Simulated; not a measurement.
# Cu3Nd, r2SCAN +U: a self-consistent calculation at fixed positions

Program: an electronic-structure code (development build), plane waves with its own PAW datasets. The cell is a known structure type with other elements put in, then strained and with its atoms displaced. It was generated, and needn't be a real material.

## Input

Lengths are in Å, energies in eV and positions fractional. Keys for the starting density, mixing and convergence are left out.

```yaml
crystal:
  lattice:
    - [4.080709, -0.005236, -0.007914]
    - [-0.005236, 4.063419, 0.015294]
    - [-0.007914, 0.015294, 4.105582]
  atoms:
    - { symbol: Cu, position: [0.013257, 0.502994, 0.502075] }
    - { symbol: Cu, position: [0.51977, 0.000905, 0.489831] }
    - { symbol: Cu, position: [0.489022, 0.501071, 0.995884] }
    - { symbol: Nd, position: [0.015126, 0.9951, 0.967107] }
kpoints:
  mp_grid: { grid: [5, 5, 5], shift: [0.5, 0.0, 0.5] }
magnetization:
  spin_polarized: false
scf:
  occupations: { method: gaussian, width: 0.0483 }
hamiltonian:
  pseudopotentials: { kind: paw }
  xc: r2scan
  hubbard:
    projectors: all-electron-ortho-atomic
    sites:
      - { species: Cu, l: d, u: 1.99, j: 0.84 }
      - { species: Nd, l: f, u: 3.68, j: 0.7 }
basis:
  ecutwfc: 500
```

## Result

- Free energy: -27232.9665 eV per cell, -6808.2416 eV per atom (its zero depends on the PAW datasets)
- Energy extrapolated to zero smearing: -27232.9627 eV per cell
- Valence electrons: 71
- k-points at the start of the run: 63
- Spin: not polarised

Electrons near each atom are the smooth valence density's integral over a sphere (radii in Å: Cu 1.40, Nd 1.40). The spheres may overlap, only waves up to 11 Å⁻¹ are summed, and the values aren't ionic charges.

| Atom | Electrons |
|---|---|
| Cu 1 | 18.44 |
| Cu 2 | 18.43 |
| Cu 3 | 18.44 |
| Nd 4 | 11.62 |

Eigenvalues of the Hubbard occupation matrices (for one spin):

- Cu 1 3d: 0.96 0.97 0.97 0.98 0.99
- Cu 2 3d: 0.96 0.97 0.97 0.97 0.99
- Cu 3 3d: 0.96 0.97 0.97 0.98 0.99
- Nd 4 4f: 0.01 0.01 0.01 0.01 0.01 0.70 0.96

Long-wave Fourier components of the smooth valence density, as its integral over the cell times exp(-iG·r), in electrons:

| h k l | d, Å | Re | Im |
|---|---|---|---|
| 0 0 1 | 4.106 | -7.57 | 1.45 |
| 1 0 0 | 4.081 | -7.34 | -1.32 |
| 0 1 0 | 4.063 | -7.43 | 0.60 |
| 1 0 -1 | 2.900 | -8.52 | -4.20 |
| 0 1 1 | 2.899 | -8.23 | -0.10 |
| 1 0 1 | 2.889 | -7.99 | -0.16 |
| 1 -1 0 | 2.883 | -8.04 | 2.94 |
| 0 1 -1 | 2.877 | -8.13 | 0.30 |
| 1 1 0 | 2.876 | -7.92 | 3.82 |
| 1 -1 -1 | 2.368 | 42.6 | -3.84 |
| 1 1 1 | 2.358 | 42.7 | -0.53 |
| 1 1 -1 | 2.353 | 42.4 | -4.34 |
| 1 -1 1 | 2.350 | 42.7 | -0.02 |
| 0 0 2 | 2.053 | 37.8 | 3.14 |

This state isn't known to be the ground state.
